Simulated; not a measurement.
# Hg4Br4S4Cu4, r2SCAN: a self-consistent calculation at fixed positions

Program: an electronic-structure code (development build), plane waves with its own PAW datasets. The cell matches entry 1535021 of the Crystallography Open Database, at 1.035 times its volume per atom.

## Input

Lengths are in Å, energies in eV and positions fractional. Keys for the starting density, mixing and convergence are left out.

```yaml
crystal:
  lattice:
    - [10.124167, 0.0, 0.0]
    - [0.0, 9.289489, 0.0]
    - [0.0, 0.0, 4.185631]
  atoms:
    - { symbol: Hg, position: [0.25, 0.22347, 0.5] }
    - { symbol: Hg, position: [0.75, 0.77653, 0.5] }
    - { symbol: Br, position: [0.25, 0.9779, 0.0] }
    - { symbol: Br, position: [0.75, 0.0221, 0.0] }
    - { symbol: Hg, position: [0.5, 0.5, 0.5] }
    - { symbol: Hg, position: [0.0, 0.5, 0.5] }
    - { symbol: S, position: [0.4852, 0.2428, 0.5] }
    - { symbol: S, position: [0.5148, 0.7572, 0.5] }
    - { symbol: S, position: [0.9852, 0.7572, 0.5] }
    - { symbol: S, position: [0.0148, 0.2428, 0.5] }
    - { symbol: Br, position: [0.25, 0.5371, 0.0] }
    - { symbol: Br, position: [0.75, 0.4629, 0.0] }
    - { symbol: Cu, position: [0.5758, 0.2064, 0.0] }
    - { symbol: Cu, position: [0.4242, 0.7936, 0.0] }
    - { symbol: Cu, position: [0.0758, 0.7936, 0.0] }
    - { symbol: Cu, position: [0.9242, 0.2064, 0.0] }
kpoints:
  mp_grid: { grid: [2, 2, 4], shift: [0.0, 0.5, 0.5] }
magnetization:
  spin_polarized: false
scf:
  occupations: { method: fermi_dirac }
  lower_state_search: "off"
hamiltonian:
  pseudopotentials: { kind: paw }
  xc: r2scan
basis:
  ecutwfc: 500
```

## Result

- Free energy: -96636.8829 eV per cell, -6039.8052 eV per atom (its zero depends on the PAW datasets)
- Energy extrapolated to zero smearing: -96636.8827 eV per cell
- Valence electrons: 208
- k-points at the start of the run: 4
- Spin: not polarised

Electrons near each atom are the smooth valence density's integral over a sphere (radii in Å: Hg 1.40, Br 1.40, S 1.32, Cu 1.40). The spheres may overlap, only waves up to 11 Å⁻¹ are summed, and the values aren't ionic charges.

| Atom | Electrons |
|---|---|
| Hg 1 | 18.63 |
| Hg 2 | 18.63 |
| Br 3 | 6.15 |
| Br 4 | 6.15 |
| Hg 5 | 18.58 |
| Hg 6 | 18.58 |
| S 7 | 5.46 |
| S 8 | 5.46 |
| S 9 | 5.46 |
| S 10 | 5.46 |
| Br 11 | 6.04 |
| Br 12 | 6.04 |
| Cu 13 | 18.44 |
| Cu 14 | 18.44 |
| Cu 15 | 18.44 |
| Cu 16 | 18.44 |

Long-wave Fourier components of the smooth valence density, as the integral over the cell of the density times exp(-iG·r), in electrons:

| h k l | d, Å | Re | Im |
|---|---|---|---|
| 0 1 0 | 9.290 | -10.4 | 0.00 |
| 1 1 0 | 6.845 | -1.37 | 0.00 |
| 1 -1 0 | 6.845 | 1.37 | 0.00 |
| 2 0 0 | 5.062 | 36.5 | 0.00 |
| 0 2 0 | 4.645 | -54.2 | 0.00 |
| 2 1 0 | 4.445 | -25.7 | 0.00 |
| 2 -1 0 | 4.445 | -25.7 | 0.00 |
| 1 2 0 | 4.222 | 3.89 | 0.00 |
| 1 -2 0 | 4.222 | -3.89 | 0.00 |
| 0 0 1 | 4.186 | 6.19 | 0.00 |
| 0 1 1 | 3.816 | 41.1 | 0.00 |
| 0 1 -1 | 3.816 | 41.1 | 0.00 |
| 1 1 1 | 3.571 | 59.4 | 0.00 |
| 1 1 -1 | 3.571 | 59.4 | 0.00 |

This state isn't known to be the ground state.
